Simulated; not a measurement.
# GdSbBa2O6, PBE +U: a self-consistent calculation at fixed positions

Program: an electronic-structure code (development build), plane waves with its own PAW datasets. The cell is a known structure type with other elements put in, at an estimated volume. It was generated, and needn't be a real material.

## Input

Lengths are in Å, energies in eV and positions fractional. Keys for the starting density, mixing and convergence are left out.

```yaml
crystal:
  lattice:
    - [0.0, 4.29580291, 4.29580291]
    - [4.29580291, 0.0, 4.29580291]
    - [4.29580291, 4.29580291, 0.0]
  atoms:
    - { symbol: Gd, position: [0.0, 0.0, 0.0], spin: 7.0 }
    - { symbol: Sb, position: [0.5, 0.5, 0.5] }
    - { symbol: Ba, position: [0.25, 0.25, 0.25] }
    - { symbol: Ba, position: [0.75, 0.75, 0.75] }
    - { symbol: O, position: [0.7304575, 0.2695425, 0.2695425] }
    - { symbol: O, position: [0.2695425, 0.7304575, 0.7304575] }
    - { symbol: O, position: [0.2695425, 0.7304575, 0.2695425] }
    - { symbol: O, position: [0.7304575, 0.2695425, 0.7304575] }
    - { symbol: O, position: [0.2695425, 0.2695425, 0.7304575] }
    - { symbol: O, position: [0.7304575, 0.7304575, 0.2695425] }
kpoints:
  mp_grid: { grid: [4, 4, 4], shift: [0.0, 0.0, 0.0] }
magnetization:
  spin_polarized: true
scf:
  occupations: { method: fermi_dirac, width: 0.0177 }
hamiltonian:
  pseudopotentials: { kind: paw }
  xc: pbe
  hubbard:
    projectors: all-electron-ortho-atomic
    sites: [{ species: Gd, l: f, u_eff: 5.68 }]
basis:
  ecutwfc: 420
```

## Result

- Free energy: -31131.3503 eV per cell, -3113.1350 eV per atom (its zero depends on the PAW datasets)
- Energy extrapolated to zero smearing: -31131.3503 eV per cell
- Valence electrons: 89
- k-points at the start of the run: 8
- Spin: collinear
- Total spin moment of the cell: about 7.0 μB

Electrons near each atom are the smooth valence density's integral over a sphere (radii in Å: Gd 1.40, Sb 1.40, Ba 1.40, O 0.95). The spheres may overlap, only waves up to 11 Å⁻¹ are summed, and the values aren't ionic charges. The spin moments are the program's own, from other spheres that don't overlap.

| Atom | Electrons | Spin moment, μB |
|---|---|---|
| Gd 1 | 15.81 | 6.85 |
| Sb 2 | 14.04 | 0.00 |
| Ba 3 | 7.34 | 0.00 |
| Ba 4 | 7.34 | 0.00 |
| O 5 | 5.71 | -0.01 |
| O 6 | 5.71 | -0.01 |
| O 7 | 5.71 | -0.01 |
| O 8 | 5.71 | -0.01 |
| O 9 | 5.71 | -0.01 |
| O 10 | 5.71 | -0.01 |

Eigenvalues of the Hubbard occupation matrices (spin up; spin down):

- Gd 1 4f: 1.00 1.00 1.00 1.00 1.00 1.00 1.00; 0.00 0.01 0.01 0.01 0.01 0.01 0.01

Long-wave Fourier components of the smooth valence density, as its integral over the cell times exp(-iG·r), in electrons:

| h k l | d, Å | Re | Im |
|---|---|---|---|
| 0 0 1 | 4.960 | -1.65 | 0.00 |
| 0 1 0 | 4.960 | -1.65 | 0.00 |
| 1 0 0 | 4.960 | -1.65 | 0.00 |
| 1 1 1 | 4.960 | -1.65 | 0.00 |
| 0 1 1 | 4.296 | 23.9 | 0.00 |
| 1 0 1 | 4.296 | 23.9 | 0.00 |
| 1 1 0 | 4.296 | 23.9 | 0.00 |
| 0 1 -1 | 3.038 | 17.6 | 0.00 |
| 1 0 -1 | 3.038 | 17.6 | 0.00 |
| 1 1 2 | 3.038 | 17.6 | 0.00 |
| 1 -1 0 | 3.038 | 17.6 | 0.00 |
| 1 2 1 | 3.038 | 17.6 | 0.00 |
| 2 1 1 | 3.038 | 17.6 | 0.00 |
| 0 1 2 | 2.591 | 2.31 | 0.00 |

This state isn't known to be the ground state.
